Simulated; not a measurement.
# F6Cr2K2, r2SCAN: a self-consistent calculation at fixed positions

Program: an electronic-structure code (development build), plane waves with its own PAW datasets. The cell is a slab in vacuum. It was generated, and needn't be a real material.

## Input

Lengths are in Å, energies in eV and positions fractional. Keys for the starting density, mixing and convergence are left out.

```yaml
crystal:
  lattice:
    - [5.805572, 0.0, 0.0]
    - [-0.213294, -5.873787, 0.0]
    - [0.0, 0.0, 15.130558]
  atoms:
    - { symbol: F, position: [0.08777, 0.082639, 0.052825] }
    - { symbol: F, position: [0.675645, 0.657286, 0.067903] }
    - { symbol: F, position: [0.846657, 0.352569, 0.208051] }
    - { symbol: F, position: [0.329077, 0.868939, 0.202036] }
    - { symbol: F, position: [0.36321, 0.393797, 0.189198] }
    - { symbol: F, position: [0.847546, 0.881507, 0.220842] }
    - { symbol: Cr, position: [0.574158, 0.643739, 0.212095] }
    - { symbol: K, position: [0.588691, 0.164749, 0.051886] }
    - { symbol: K, position: [0.110604, 0.647632, 0.064801] }
    - { symbol: Cr, position: [0.073854, 0.155441, 0.226233] }
kpoints:
  mp_grid: { grid: [3, 3, 1], shift: [0.5, 0.0, 0.0] }
magnetization:
  spin_polarized: false
scf:
  occupations: { method: fermi_dirac }
  lower_state_search: "off"
hamiltonian:
  pseudopotentials: { kind: paw }
  xc: r2scan
basis:
  ecutwfc: 500
```

## Result

- Free energy: -14709.9847 eV per cell, -1470.9985 eV per atom (its zero depends on the PAW datasets)
- Energy extrapolated to zero smearing: -14709.7770 eV per cell
- Valence electrons: 88
- k-points at the start of the run: 5
- Spin: not polarised

Electrons near each atom are the smooth valence density's integral over a sphere (radii in Å: F 0.96, Cr 1.40, K 1.40). The spheres may overlap, only waves up to 11 Å⁻¹ are summed, and the values aren't ionic charges.

| Atom | Electrons |
|---|---|
| F 1 | 6.67 |
| F 2 | 6.68 |
| F 3 | 6.75 |
| F 4 | 6.71 |
| F 5 | 6.74 |
| F 6 | 6.71 |
| Cr 7 | 13.18 |
| K 8 | 7.78 |
| K 9 | 7.83 |
| Cr 10 | 13.21 |

Long-wave Fourier components of the smooth valence density, as its integral over the cell times exp(-iG·r), in electrons:

| h k l | d, Å | Re | Im |
|---|---|---|---|
| 0 0 1 | 15.131 | 42.2 | -65.0 |
| 0 0 2 | 7.565 | -24.7 | -44.3 |
| 0 1 0 | 5.874 | 1.14 | 1.30 |
| 1 0 0 | 5.802 | 2.38 | 1.69 |
| 0 1 1 | 5.476 | 1.22 | 1.74 |
| 0 1 -1 | 5.476 | -0.79 | 1.27 |
| 1 0 1 | 5.417 | 1.25 | -0.65 |
| 1 0 -1 | 5.417 | -0.77 | 2.19 |
| 0 0 3 | 5.043 | -20.0 | 11.8 |
| 0 1 2 | 4.640 | 3.98 | 3.28 |
| 0 1 -2 | 4.640 | -1.56 | -2.18 |
| 1 0 2 | 4.604 | -0.11 | 1.67 |
| 1 0 -2 | 4.604 | -0.33 | -1.65 |
| 1 -1 0 | 4.205 | 20.3 | 5.32 |

This state isn't known to be the ground state.
